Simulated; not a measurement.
# Hg6Si2O7, r2SCAN: a self-consistent calculation at fixed positions

Program: an electronic-structure code (development build), plane waves with its own PAW datasets. The cell is strained, with displaced atoms. It was generated, and needn't be a real material.

## Input

Lengths are in Å, energies in eV and positions fractional. Keys for the starting density, mixing and convergence are left out.

```yaml
crystal:
  lattice:
    - [5.799786, 3.874717, -0.014568]
    - [5.815158, -3.898251, 0.024328]
    - [2.187021, 0.023753, -5.509328]
  atoms:
    - { symbol: Hg, position: [0.111146, 0.109196, 0.950903] }
    - { symbol: Hg, position: [0.877636, 0.880097, 0.023269] }
    - { symbol: Hg, position: [0.344083, 0.893825, 0.437197] }
    - { symbol: Hg, position: [0.137693, 0.631463, 0.583908] }
    - { symbol: Hg, position: [0.635299, 0.095585, 0.585598] }
    - { symbol: Hg, position: [0.848019, 0.361785, 0.414562] }
    - { symbol: Si, position: [0.663265, 0.639933, 0.890788] }
    - { symbol: Si, position: [0.355265, 0.341772, 0.109378] }
    - { symbol: O, position: [0.301716, 0.333406, 0.866757] }
    - { symbol: O, position: [0.712547, 0.69018, 0.101291] }
    - { symbol: O, position: [0.476966, 0.125518, 0.292245] }
    - { symbol: O, position: [0.877707, 0.53403, 0.739667] }
    - { symbol: O, position: [0.525318, 0.861608, 0.729956] }
    - { symbol: O, position: [0.1515, 0.502042, 0.247211] }
    - { symbol: O, position: [0.508762, 0.492822, 0.011107] }
kpoints:
  mp_grid: { grid: [3, 3, 3], shift: [0.0, 0.0, 0.0] }
magnetization:
  spin_polarized: false
scf:
  occupations: { method: fermi_dirac }
  lower_state_search: "off"
hamiltonian:
  pseudopotentials: { kind: paw }
  xc: r2scan
basis:
  ecutwfc: 500
```

## Result

- Free energy: -88225.7644 eV per cell, -5881.7176 eV per atom (its zero depends on the PAW datasets)
- Energy extrapolated to zero smearing: -88225.7644 eV per cell
- Valence electrons: 170
- k-points at the start of the run: 14
- Spin: not polarised

Electrons near each atom are the smooth valence density's integral over a sphere (radii in Å: Hg 1.40, Si 1.40, O 0.95). The spheres may overlap, only waves up to 11 Å⁻¹ are summed, and the values aren't ionic charges.

| Atom | Electrons |
|---|---|
| Hg 1 | 18.54 |
| Hg 2 | 18.76 |
| Hg 3 | 18.75 |
| Hg 4 | 18.71 |
| Hg 5 | 18.83 |
| Hg 6 | 18.49 |
| Si 7 | 7.96 |
| Si 8 | 7.15 |
| O 9 | 5.80 |
| O 10 | 5.95 |
| O 11 | 5.86 |
| O 12 | 5.95 |
| O 13 | 5.89 |
| O 14 | 5.80 |
| O 15 | 5.99 |

Long-wave Fourier components of the smooth valence density, as the integral over the cell of the density times exp(-iG·r), in electrons:

| h k l | d, Å | Re | Im |
|---|---|---|---|
| 0 1 0 | 6.331 | 14.1 | 2.90 |
| 1 0 0 | 6.286 | 10.7 | 0.49 |
| 0 0 1 | 5.511 | -11.4 | 5.32 |
| 1 1 0 | 5.399 | -10.8 | 2.93 |
| 1 1 1 | 4.852 | -12.7 | -2.04 |
| 1 0 1 | 4.694 | 17.3 | 4.62 |
| 0 1 1 | 4.664 | 3.22 | 4.31 |
| 1 -1 0 | 3.886 | -21.8 | -1.95 |
| 0 1 -1 | 3.786 | 9.26 | -1.89 |
| 1 0 -1 | 3.751 | 13.3 | 2.07 |
| 1 2 1 | 3.343 | -2.25 | 0.77 |
| 2 1 1 | 3.341 | -8.11 | -4.30 |
| 1 1 -1 | 3.297 | 9.49 | 4.31 |
| 1 2 0 | 3.276 | -9.73 | -5.67 |

This state isn't known to be the ground state.
